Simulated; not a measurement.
# Lu2Mo, r2SCAN: a self-consistent calculation at fixed positions

Program: an electronic-structure code (development build), plane waves with its own PAW datasets. The cell is a known structure type with other elements put in, then strained and with its atoms displaced. It was generated, and needn't be a real material.

## Input

Lengths are in Å, energies in eV and positions fractional. Keys for the starting density, mixing and convergence are left out.

```yaml
crystal:
  lattice:
    - [-0.022396, -0.017236, 4.451396]
    - [3.095257, -0.020587, -0.015725]
    - [1.527943, 4.723775, -2.251716]
  atoms:
    - { symbol: Lu, position: [0.330683, 0.660244, 0.706684] }
    - { symbol: Lu, position: [0.711266, 0.276248, 0.306783] }
    - { symbol: Mo, position: [0.060853, 0.037463, 0.050113] }
kpoints:
  mp_grid: { grid: [5, 6, 4], shift: [0.5, 0.5, 0.0] }
magnetization:
  spin_polarized: false
scf:
  occupations: { method: fermi_dirac }
  lower_state_search: "off"
hamiltonian:
  pseudopotentials: { kind: paw }
  xc: r2scan
basis:
  ecutwfc: 500
```

## Result

- Free energy: -34453.3482 eV per cell, -11484.4494 eV per atom (its zero depends on the PAW datasets)
- Energy extrapolated to zero smearing: -34453.3034 eV per cell
- Valence electrons: 64
- k-points at the start of the run: 60
- Spin: not polarised

Electrons near each atom are the smooth valence density's integral over a sphere (radii in Å: Lu 1.40, Mo 1.40). The spheres may overlap, only waves up to 11 Å⁻¹ are summed, and the values aren't ionic charges.

| Atom | Electrons |
|---|---|
| Lu 1 | 23.09 |
| Lu 2 | 23.20 |
| Mo 3 | 12.61 |

Long-wave Fourier components of the smooth valence density, as its integral over the cell times exp(-iG·r), in electrons:

| h k l | d, Å | Re | Im |
|---|---|---|---|
| 0 0 1 | 4.725 | -2.59 | -2.86 |
| 1 0 -1 | 4.039 | -20.6 | 2.06 |
| 1 0 0 | 4.015 | -5.20 | -1.79 |
| 0 1 0 | 2.953 | -4.51 | -4.18 |
| 0 1 1 | 2.930 | -19.6 | -8.07 |
| 1 0 -2 | 2.581 | 32.4 | 0.30 |
| 1 0 1 | 2.562 | 35.3 | -9.41 |
| 1 -1 -1 | 2.553 | 32.0 | -6.62 |
| 1 1 0 | 2.529 | 35.7 | -1.57 |
| 0 0 2 | 2.362 | -19.0 | -1.27 |
| 1 -1 0 | 2.252 | -14.4 | 5.95 |
| 1 1 -1 | 2.244 | -3.97 | -2.54 |
| 1 -1 -2 | 2.240 | 9.97 | 1.07 |
| 2 0 -1 | 2.226 | 28.3 | -7.52 |

This state isn't known to be the ground state.
